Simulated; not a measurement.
# BaSiAg2Se4, r2SCAN: a self-consistent calculation at fixed positions

Program: an electronic-structure code (development build), plane waves with its own PAW datasets. The cell is a known structure type with other elements put in, then strained and with its atoms displaced. It was generated, and needn't be a real material.

## Input

Lengths are in Å, energies in eV and positions fractional. Keys for the starting density, mixing and convergence are left out.

```yaml
crystal:
  lattice:
    - [-3.565468, 3.688303, 4.005447]
    - [3.503082, -3.811639, 4.063144]
    - [3.57575, 3.821394, -4.116385]
  atoms:
    - { symbol: Ba, position: [0.011625, 0.012238, 0.988692] }
    - { symbol: Si, position: [0.470001, 0.473621, 0.97908] }
    - { symbol: Ag, position: [0.657189, 0.185892, 0.493441] }
    - { symbol: Ag, position: [0.326218, 0.815124, 0.503193] }
    - { symbol: Se, position: [0.502328, 0.516485, 0.390136] }
    - { symbol: Se, position: [0.147895, 0.144033, 0.581119] }
    - { symbol: Se, position: [0.453746, 0.895589, 0.982034] }
    - { symbol: Se, position: [0.897708, 0.479351, 0.035116] }
kpoints:
  mp_grid: { grid: [4, 4, 4], shift: [0.5, 0.0, 0.0] }
magnetization:
  spin_polarized: false
scf:
  occupations: { method: methfessel_paxton, width: 0.0429 }
  lower_state_search: "off"
hamiltonian:
  pseudopotentials: { kind: paw }
  xc: r2scan
basis:
  ecutwfc: 500
```

## Result

- Free energy: -43729.2758 eV per cell, -5466.1595 eV per atom (its zero depends on the PAW datasets)
- Energy extrapolated to zero smearing: -43729.2758 eV per cell
- Valence electrons: 116
- k-points at the start of the run: 32
- Spin: not polarised

Electrons near each atom are the smooth valence density's integral over a sphere (radii in Å: Ba 1.40, Si 1.40, Ag 1.40, Se 1.40). The spheres may overlap, only waves up to 11 Å⁻¹ are summed, and the values aren't ionic charges.

| Atom | Electrons |
|---|---|
| Ba 1 | 7.33 |
| Si 2 | 3.01 |
| Ag 3 | 17.94 |
| Ag 4 | 18.08 |
| Se 5 | 15.07 |
| Se 6 | 15.10 |
| Se 7 | 14.97 |
| Se 8 | 14.96 |

Long-wave Fourier components of the smooth valence density, as its integral over the cell times exp(-iG·r), in electrons:

| h k l | d, Å | Re | Im |
|---|---|---|---|
| 0 1 -1 | 5.579 | -12.3 | -3.11 |
| 1 0 0 | 5.415 | -20.3 | -8.47 |
| 1 0 -1 | 5.361 | 13.1 | 4.35 |
| 0 1 0 | 5.280 | 9.11 | -3.78 |
| 0 0 1 | 5.156 | -19.1 | -3.12 |
| 1 -1 0 | 5.144 | -20.9 | -2.66 |
| 1 1 -1 | 4.033 | -38.9 | -0.07 |
| 1 -1 1 | 3.754 | -8.45 | -0.39 |
| 1 -1 -1 | 3.539 | -6.39 | -0.54 |
| 1 1 -2 | 3.227 | 17.9 | -38.4 |
| 0 2 -1 | 3.188 | 27.5 | 34.6 |
| 2 0 -1 | 3.159 | 17.8 | 35.4 |
| 1 1 0 | 3.129 | 13.5 | -28.4 |
| 0 1 -2 | 3.107 | 22.3 | 10.3 |

This state isn't known to be the ground state.
